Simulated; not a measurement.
# OF2, r2SCAN: a self-consistent calculation at fixed positions

Program: an electronic-structure code (development build), plane waves with its own PAW datasets. The system is an isolated atom, molecule or cluster in a periodic box.

## Input

Lengths are in Å, energies in eV and positions fractional. Keys for the starting density, mixing and convergence are left out.

```yaml
crystal:
  lattice:
    - [13.006973, 0.0, 0.0]
    - [0.0, 12.840674, 0.0]
    - [0.0, 0.0, 12.446303]
  atoms:
    - { symbol: O, position: [0.534501099, 0.517660446, 0.466311475] }
    - { symbol: F, position: [0.446210957, 0.548010174, 0.477324617] }
    - { symbol: F, position: [0.553789043, 0.451989826, 0.533688525] }
kpoints:
  mp_grid: { grid: [1, 1, 1], shift: [0.0, 0.0, 0.0] }
magnetization:
  spin_polarized: false
scf:
  occupations: { method: fixed }
  lower_state_search: "off"
hamiltonian:
  pseudopotentials: { kind: paw }
  xc: r2scan
basis:
  ecutwfc: 500
```

## Result

- Free energy: -2177.7824 eV per cell, -725.9275 eV per atom (its zero depends on the PAW datasets)
- Valence electrons: 20
- k-points at the start of the run: 1
- Spin: not polarised

Electrons near each atom are the smooth valence density's integral over a sphere (radii in Å: O 0.95, F 0.96). The spheres may overlap, only waves up to 11 Å⁻¹ are summed, and the values aren't ionic charges.

| Atom | Electrons |
|---|---|
| O 1 | 6.66 |
| F 2 | 7.12 |
| F 3 | 7.13 |

Long-wave Fourier components of the smooth valence density, as its integral over the cell times exp(-iG·r), in electrons:

| h k l | d, Å | Re | Im |
|---|---|---|---|
| 1 0 0 | 13.007 | -18.7 | 1.27 |
| 0 1 0 | 12.841 | -19.0 | 0.65 |
| 0 0 1 | 12.446 | -19.3 | -0.77 |
| 1 1 0 | 9.138 | 19.0 | -1.86 |
| 1 -1 0 | 9.138 | 16.6 | -0.61 |
| 1 0 1 | 8.992 | 17.5 | -0.43 |
| 1 0 -1 | 8.992 | 18.6 | -1.93 |
| 0 1 1 | 8.937 | 19.1 | 0.12 |
| 0 1 -1 | 8.937 | 17.4 | -1.42 |
| 1 1 1 | 7.366 | -18.6 | 1.10 |
| 1 1 -1 | 7.366 | -18.0 | 2.44 |
| 1 -1 1 | 7.366 | -14.7 | -0.29 |
| 1 -1 -1 | 7.366 | -17.3 | 1.35 |
| 2 0 0 | 6.503 | 15.2 | -2.33 |

This state isn't known to be the ground state.
